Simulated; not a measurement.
# Be16B8, r2SCAN: a self-consistent calculation at fixed positions

Program: an electronic-structure code (development build), plane waves with its own PAW datasets. The cell is a crystal's, with a point defect. It was generated, and needn't be a real material.

## Input

Lengths are in Å, energies in eV and positions fractional. Keys for the starting density, mixing and convergence are left out.

```yaml
crystal:
  lattice:
    - [-0.021249, 4.777308, 4.73301]
    - [4.767636, -0.025907, 4.737668]
    - [4.772901, -0.011327, -4.742933]
  atoms:
    - { symbol: Be, position: [0.232028, 0.13392, 0.10755] }
    - { symbol: Be, position: [0.253397, 0.628641, 0.116254] }
    - { symbol: Be, position: [0.748489, 0.143202, 0.122143] }
    - { symbol: Be, position: [0.239765, 0.131102, 0.620983] }
    - { symbol: Be, position: [0.75762, 0.622836, 0.129591] }
    - { symbol: Be, position: [0.260879, 0.634849, 0.639141] }
    - { symbol: B, position: [0.751993, 0.119124, 0.62641] }
    - { symbol: Be, position: [0.746515, 0.633385, 0.627679] }
    - { symbol: Be, position: [0.747266, 0.376643, 0.371914] }
    - { symbol: Be, position: [0.761736, 0.873444, 0.392947] }
    - { symbol: Be, position: [0.24706, 0.376736, 0.370204] }
    - { symbol: Be, position: [0.751794, 0.368098, 0.875622] }
    - { symbol: Be, position: [0.256301, 0.87496, 0.360295] }
    - { symbol: Be, position: [0.741926, 0.879036, 0.880595] }
    - { symbol: Be, position: [0.260548, 0.37347, 0.888334] }
    - { symbol: Be, position: [0.257916, 0.874109, 0.877832] }
    - { symbol: B, position: [0.007175, 0.99085, 0.001555] }
    - { symbol: Be, position: [0.001824, 0.500056, 0.014009] }
    - { symbol: B, position: [0.501387, 0.992659, 0.997249] }
    - { symbol: B, position: [0.015347, 0.982037, 0.506545] }
    - { symbol: B, position: [0.511563, 0.490605, 0.995741] }
    - { symbol: B, position: [0.004181, 0.495888, 0.507029] }
    - { symbol: B, position: [0.483978, 0.999543, 0.498897] }
    - { symbol: B, position: [0.505962, 0.492204, 0.50723] }
kpoints:
  mp_grid: { grid: [4, 3, 4], shift: [0.0, 0.0, 0.5] }
magnetization:
  spin_polarized: false
scf:
  occupations: { method: fermi_dirac }
  lower_state_search: "off"
hamiltonian:
  pseudopotentials: { kind: paw }
  xc: r2scan
basis:
  ecutwfc: 500
```

## Result

- Free energy: -2740.5550 eV per cell, -114.1898 eV per atom (its zero depends on the PAW datasets)
- Energy extrapolated to zero smearing: -2740.4650 eV per cell
- Valence electrons: 56
- k-points at the start of the run: 24
- Spin: not polarised

Electrons near each atom are the smooth valence density's integral over a sphere (radii in Å: Be 1.31, B 1.15). The spheres may overlap, only waves up to 11 Å⁻¹ are summed, and the values aren't ionic charges.

| Atom | Electrons |
|---|---|
| Be 1 | 2.25 |
| Be 2 | 2.23 |
| Be 3 | 2.27 |
| Be 4 | 2.30 |
| Be 5 | 2.28 |
| Be 6 | 2.35 |
| B 7 | 2.52 |
| Be 8 | 2.20 |
| Be 9 | 2.18 |
| Be 10 | 2.16 |
| Be 11 | 2.21 |
| Be 12 | 2.32 |
| Be 13 | 2.28 |
| Be 14 | 2.24 |
| Be 15 | 2.20 |
| Be 16 | 2.31 |
| B 17 | 2.97 |
| Be 18 | 2.58 |
| B 19 | 2.89 |
| B 20 | 2.92 |
| B 21 | 3.02 |
| B 22 | 2.87 |
| B 23 | 2.91 |
| B 24 | 2.87 |

Long-wave Fourier components of the smooth valence density, as the integral over the cell of the density times exp(-iG·r), in electrons:

| h k l | d, Å | Re | Im |
|---|---|---|---|
| 0 1 0 | 5.520 | 1.56 | -0.49 |
| 1 0 -1 | 5.513 | -0.34 | -0.10 |
| 0 0 1 | 5.495 | -1.12 | 1.00 |
| 1 1 0 | 5.480 | 1.89 | 0.14 |
| 1 0 0 | 4.785 | -0.91 | 0.51 |
| 0 1 1 | 4.770 | 0.53 | 0.88 |
| 1 1 -1 | 4.740 | 1.30 | -1.05 |
| 1 -1 -1 | 3.391 | 1.62 | 0.02 |
| 0 1 -1 | 3.373 | 0.06 | -0.38 |
| 1 1 1 | 3.365 | 0.15 | 0.18 |
| 1 0 -2 | 3.364 | -1.56 | 0.49 |
| 2 1 -1 | 3.362 | 1.58 | -0.23 |
| 1 2 0 | 3.361 | -0.11 | -0.21 |
| 1 -1 0 | 2.890 | 0.31 | -0.13 |

This state isn't known to be the ground state.
